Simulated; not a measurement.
# Ge2Ag2La, r2SCAN: a self-consistent calculation at fixed positions

Program: an electronic-structure code (development build), plane waves with its own PAW datasets. The cell is disordered. It was generated, and needn't be a real material.

## Input

Lengths are in Å, energies in eV and positions fractional. Keys for the starting density, mixing and convergence are left out.

```yaml
crystal:
  lattice:
    - [5.174595, -0.852713, 1.085845]
    - [0.365528, 4.779992, -0.678625]
    - [0.425936, -0.227504, 4.726648]
  atoms:
    - { symbol: Ge, position: [0.051999, 0.561732, 0.65742] }
    - { symbol: Ge, position: [0.30427, 0.447739, 0.953899] }
    - { symbol: Ag, position: [0.574214, 0.571286, 0.340046] }
    - { symbol: Ag, position: [0.646192, 0.874638, 0.870893] }
    - { symbol: La, position: [0.076925, 0.992184, 0.288386] }
kpoints:
  mp_grid: { grid: [4, 4, 4], shift: [0.0, 0.5, 0.5] }
magnetization:
  spin_polarized: false
scf:
  occupations: { method: fermi_dirac }
  lower_state_search: "off"
hamiltonian:
  pseudopotentials: { kind: paw }
  xc: r2scan
basis:
  ecutwfc: 500
```

## Result

- Free energy: -30078.1427 eV per cell, -6015.6285 eV per atom (its zero depends on the PAW datasets)
- Energy extrapolated to zero smearing: -30078.1050 eV per cell
- Valence electrons: 77
- k-points at the start of the run: 32
- Spin: not polarised

Electrons near each atom are the smooth valence density's integral over a sphere (radii in Å: Ge 1.40, Ag 1.40, La 1.40). The spheres may overlap, only waves up to 11 Å⁻¹ are summed, and the values aren't ionic charges.

| Atom | Electrons |
|---|---|
| Ge 1 | 13.06 |
| Ge 2 | 13.08 |
| Ag 3 | 18.08 |
| Ag 4 | 18.16 |
| La 5 | 8.25 |

Long-wave Fourier components of the smooth valence density, as its integral over the cell times exp(-iG·r), in electrons:

| h k l | d, Å | Re | Im |
|---|---|---|---|
| 1 0 0 | 5.106 | -10.5 | 1.56 |
| 0 1 0 | 4.753 | -18.3 | 19.2 |
| 0 0 1 | 4.484 | 5.56 | 4.75 |
| 1 0 1 | 3.970 | -9.32 | 4.49 |
| 1 -1 0 | 3.594 | 16.5 | 18.8 |
| 0 1 -1 | 3.546 | 12.4 | -3.87 |
| 1 1 0 | 3.374 | -8.62 | 6.02 |
| 1 -1 1 | 3.371 | -9.30 | -2.85 |
| 0 1 1 | 3.036 | 3.72 | 0.36 |
| 1 0 -1 | 2.978 | -9.13 | -10.1 |
| 1 1 1 | 2.801 | -27.2 | -11.5 |
| 1 1 -1 | 2.602 | 8.94 | 33.4 |
| 2 0 0 | 2.553 | 5.56 | -21.8 |
| 2 0 1 | 2.549 | -15.6 | 0.83 |

This state isn't known to be the ground state.
